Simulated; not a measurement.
# HgYb, r2SCAN: a self-consistent calculation at fixed positions

Program: an electronic-structure code (development build), plane waves with its own PAW datasets. The cell matches entry 1523868 of the Crystallography Open Database, at 0.996 times its volume per atom.

## Input

Lengths are in Å, energies in eV and positions fractional. Keys for the starting density, mixing and convergence are left out.

```yaml
crystal:
  lattice:
    - [3.72619751, 0.0, 0.0]
    - [0.0, 3.72619751, 0.0]
    - [0.0, 0.0, 3.72619751]
  atoms:
    - { symbol: Hg, position: [0.0, 0.0, 0.0] }
    - { symbol: Yb, position: [0.5, 0.5, 0.5] }
kpoints:
  mp_grid: { grid: [5, 5, 5], shift: [0.0, 0.0, 0.0] }
magnetization:
  spin_polarized: false
scf:
  occupations: { method: methfessel_paxton, width: 0.1246 }
  lower_state_search: standard
hamiltonian:
  pseudopotentials: { kind: paw }
  xc: r2scan
basis:
  ecutwfc: 500
```

## Result

- Free energy: -27634.9871 eV per cell, -13817.4936 eV per atom (its zero depends on the PAW datasets)
- Energy extrapolated to zero smearing: -27634.9988 eV per cell
- Valence electrons: 44
- k-points at the start of the run: 10
- Spin: not polarised

Electrons near each atom are the smooth valence density's integral over a sphere (radii in Å: Hg 1.40, Yb 1.40). The spheres may overlap, only waves up to 11 Å⁻¹ are summed, and the values aren't ionic charges.

| Atom | Electrons |
|---|---|
| Hg 1 | 18.68 |
| Yb 2 | 22.01 |

Long-wave Fourier components of the smooth valence density, as its integral over the cell times exp(-iG·r), in electrons:

| h k l | d, Å | Re | Im |
|---|---|---|---|
| 0 0 1 | 3.726 | -3.73 | 0.00 |
| 0 1 0 | 3.726 | -3.73 | 0.00 |
| 1 0 0 | 3.726 | -3.73 | 0.00 |
| 0 1 1 | 2.635 | 26.2 | 0.00 |
| 0 1 -1 | 2.635 | 26.2 | 0.00 |
| 1 0 1 | 2.635 | 26.2 | 0.00 |
| 1 0 -1 | 2.635 | 26.2 | 0.00 |
| 1 1 0 | 2.635 | 26.2 | 0.00 |
| 1 -1 0 | 2.635 | 26.2 | 0.00 |
| 1 1 1 | 2.151 | -4.39 | 0.00 |
| 1 1 -1 | 2.151 | -4.39 | 0.00 |
| 1 -1 1 | 2.151 | -4.39 | 0.00 |
| 1 -1 -1 | 2.151 | -4.39 | 0.00 |
| 0 0 2 | 1.863 | 17.9 | 0.00 |

This state isn't known to be the ground state.
